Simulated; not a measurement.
# Zr2S, r2SCAN: a self-consistent calculation at fixed positions

Program: an electronic-structure code (development build), plane waves with its own PAW datasets. The cell is a known structure type with other elements put in, at an estimated volume. It was generated, and needn't be a real material.

## Input

Lengths are in Å, energies in eV and positions fractional. Keys for the starting density, mixing and convergence are left out.

```yaml
crystal:
  lattice:
    - [0.0, 2.925897, 0.0]
    - [2.925897, 0.0, 0.0]
    - [1.462948, 1.462948, -6.852624]
  atoms:
    - { symbol: Zr, position: [0.324, 0.324, 0.352] }
    - { symbol: Zr, position: [0.676, 0.676, 0.648] }
    - { symbol: S, position: [0.0, 0.0, 0.0] }
kpoints:
  mp_grid: { grid: [6, 6, 3], shift: [0.0, 0.0, 0.5] }
magnetization:
  spin_polarized: false
scf:
  occupations: { method: fermi_dirac, width: 0.0249 }
  lower_state_search: "off"
hamiltonian:
  pseudopotentials: { kind: paw }
  xc: r2scan
basis:
  ecutwfc: 500
```

## Result

- Free energy: -9296.0773 eV per cell, -3098.6924 eV per atom (its zero depends on the PAW datasets)
- Energy extrapolated to zero smearing: -9296.0760 eV per cell
- Valence electrons: 30
- k-points at the start of the run: 34
- Spin: not polarised

Electrons near each atom are the smooth valence density's integral over a sphere (radii in Å: Zr 1.40, S 1.32). The spheres may overlap, only waves up to 11 Å⁻¹ are summed, and the values aren't ionic charges.

| Atom | Electrons |
|---|---|
| Zr 1 | 10.29 |
| Zr 2 | 10.29 |
| S 3 | 5.19 |

Long-wave Fourier components of the smooth valence density, as its integral over the cell times exp(-iG·r), in electrons:

| h k l | d, Å | Re | Im |
|---|---|---|---|
| 0 0 1 | 6.853 | -7.25 | 0.00 |
| 0 0 2 | 3.426 | -0.25 | 0.00 |
| 0 1 0 | 2.861 | -2.54 | 0.00 |
| 1 0 0 | 2.861 | -2.54 | 0.00 |
| 0 1 1 | 2.861 | -2.54 | 0.00 |
| 1 0 1 | 2.861 | -2.54 | 0.00 |
| 0 1 -1 | 2.464 | 10.6 | 0.00 |
| 1 0 -1 | 2.464 | 10.6 | 0.00 |
| 0 1 2 | 2.464 | 10.6 | 0.00 |
| 1 0 2 | 2.464 | 10.6 | 0.00 |
| 0 0 3 | 2.284 | 9.00 | 0.00 |
| 1 1 1 | 2.069 | 7.67 | 0.00 |
| 1 -1 0 | 2.069 | 7.67 | 0.00 |
| 0 1 3 | 2.000 | -3.75 | 0.00 |

This state isn't known to be the ground state.
